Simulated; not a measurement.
# Se6B2Tl2, BLYP: a self-consistent calculation at fixed positions

Program: an electronic-structure code (development build), plane waves with its own PAW datasets. The cell is strained, with displaced atoms. It was generated, and needn't be a real material.

## Input

Lengths are in Å, energies in eV and positions fractional. Keys for the starting density, mixing and convergence are left out.

```yaml
crystal:
  lattice:
    - [-2.922774, 0.000266, 6.606711]
    - [6.326682, -0.001692, -0.002259]
    - [1.700293, 6.20847, 3.301741]
  atoms:
    - { symbol: Se, position: [0.068516, 0.100222, 0.854138] }
    - { symbol: Se, position: [0.907915, 0.454629, 0.144891] }
    - { symbol: B, position: [0.698414, 0.785442, 0.02371] }
    - { symbol: B, position: [0.81739, 0.386058, 0.886028] }
    - { symbol: Se, position: [0.481103, 0.922515, 0.118254] }
    - { symbol: Se, position: [0.613467, 0.564032, 0.899435] }
    - { symbol: Se, position: [0.710194, 0.586387, 0.3333] }
    - { symbol: Se, position: [0.029053, 0.404601, 0.677419] }
    - { symbol: Tl, position: [0.118096, 0.087254, 0.324954] }
    - { symbol: Tl, position: [0.425666, 0.929759, 0.672619] }
kpoints:
  mp_grid: { grid: [3, 4, 3], shift: [0.0, 0.0, 0.5] }
magnetization:
  spin_polarized: false
scf:
  occupations: { method: fermi_dirac }
  lower_state_search: "off"
hamiltonian:
  pseudopotentials: { kind: paw }
  xc: blyp
basis:
  ecutwfc: 420
```

## Result

- Free energy: -56137.2547 eV per cell, -5613.7255 eV per atom (its zero depends on the PAW datasets)
- Energy extrapolated to zero smearing: -56137.2527 eV per cell
- Valence electrons: 128
- k-points at the start of the run: 19
- Spin: not polarised

Electrons near each atom are the smooth valence density's integral over a sphere (radii in Å: Se 1.40, B 1.15, Tl 1.40). The spheres may overlap, only waves up to 11 Å⁻¹ are summed, and the values aren't ionic charges.

| Atom | Electrons |
|---|---|
| Se 1 | 15.13 |
| Se 2 | 15.16 |
| B 3 | 2.93 |
| B 4 | 3.09 |
| Se 5 | 15.01 |
| Se 6 | 15.29 |
| Se 7 | 15.12 |
| Se 8 | 15.57 |
| Tl 9 | 11.13 |
| Tl 10 | 11.15 |

Long-wave Fourier components of the smooth valence density, as its integral over the cell times exp(-iG·r), in electrons:

| h k l | d, Å | Re | Im |
|---|---|---|---|
| 0 0 1 | 6.209 | 20.6 | 0.31 |
| 1 0 0 | 5.832 | 8.82 | 13.1 |
| 1 0 1 | 5.832 | 7.73 | 16.0 |
| 1 -1 0 | 5.625 | 0.23 | -2.52 |
| 0 1 0 | 5.245 | -9.08 | -1.00 |
| 0 1 1 | 5.243 | 9.79 | 5.91 |
| 1 -1 1 | 4.170 | -15.0 | 3.10 |
| 1 -1 -1 | 4.168 | 17.0 | -0.41 |
| 1 1 1 | 3.676 | -0.59 | -4.86 |
| 1 0 -1 | 3.508 | -19.4 | 2.71 |
| 1 0 2 | 3.507 | -23.6 | 7.87 |
| 2 -1 1 | 3.417 | -21.1 | -14.9 |
| 2 -1 0 | 3.417 | 18.7 | 12.2 |
| 0 1 -1 | 3.367 | -9.06 | 0.03 |

This state isn't known to be the ground state.
